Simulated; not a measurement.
# CeFe5, PBE: a self-consistent calculation at fixed positions

Program: an electronic-structure code (development build), plane waves with its own PAW datasets. The cell is a known structure type with other elements put in, at an estimated volume. It was generated, and needn't be a real material.

## Input

Lengths are in Å, energies in eV and positions fractional. Keys for the starting density, mixing and convergence are left out.

```yaml
crystal:
  lattice:
    - [0.0, 3.3680052, 3.3680052]
    - [3.3680052, 0.0, 3.3680052]
    - [3.3680052, 3.3680052, 0.0]
  atoms:
    - { symbol: Ce, position: [0.0, 0.0, 0.0] }
    - { symbol: Fe, position: [0.625, 0.625, 0.625] }
    - { symbol: Fe, position: [0.125, 0.625, 0.625] }
    - { symbol: Fe, position: [0.625, 0.625, 0.125] }
    - { symbol: Fe, position: [0.625, 0.125, 0.625] }
    - { symbol: Fe, position: [0.25, 0.25, 0.25] }
kpoints:
  mp_grid: { grid: [5, 5, 5], shift: [0.0, 0.0, 0.0] }
magnetization:
  spin_polarized: true
scf:
  occupations: { method: gaussian, width: 0.0949 }
hamiltonian:
  pseudopotentials: { kind: paw }
  xc: pbe
basis:
  ecutwfc: 420
```

## Result

- Free energy: -28976.9681 eV per cell, -4829.4947 eV per atom (its zero depends on the PAW datasets)
- Energy extrapolated to zero smearing: -28976.9399 eV per cell
- Valence electrons: 92
- k-points at the start of the run: 10
- Spin: collinear
- Total spin moment of the cell: about 10.8 μB

Electrons near each atom are the smooth valence density's integral over a sphere (radii in Å: Ce 1.40, Fe 1.40). The spheres may overlap, only waves up to 11 Å⁻¹ are summed, and the values aren't ionic charges. The spin moments are the program's own, from other spheres that don't overlap.

| Atom | Electrons | Spin moment, μB |
|---|---|---|
| Ce 1 | 9.85 | -0.18 |
| Fe 2 | 16.26 | 2.05 |
| Fe 3 | 16.26 | 2.05 |
| Fe 4 | 16.26 | 2.05 |
| Fe 5 | 16.26 | 2.05 |
| Fe 6 | 15.61 | 2.82 |

Long-wave Fourier components of the smooth valence density, as its integral over the cell times exp(-iG·r), in electrons:

| h k l | d, Å | Re | Im |
|---|---|---|---|
| 0 0 1 | 3.889 | -11.7 | 5.43 |
| 0 1 0 | 3.889 | -11.7 | 5.43 |
| 1 0 0 | 3.889 | -11.7 | 5.43 |
| 1 1 1 | 3.889 | -11.7 | -5.43 |
| 0 1 1 | 3.368 | -6.62 | 0.00 |
| 1 0 1 | 3.368 | -6.62 | 0.00 |
| 1 1 0 | 3.368 | -6.62 | 0.00 |
| 0 1 -1 | 2.381 | 12.5 | 0.00 |
| 1 0 -1 | 2.381 | 12.5 | 0.00 |
| 1 1 2 | 2.381 | 12.5 | 0.00 |
| 1 2 1 | 2.381 | 12.5 | 0.00 |
| 1 -1 0 | 2.381 | 12.5 | 0.00 |
| 2 1 1 | 2.381 | 12.5 | 0.00 |
| 0 1 2 | 2.031 | 13.5 | 20.5 |

This state isn't known to be the ground state. An open f shell has many self-consistent states, and a run often ends in a higher one.
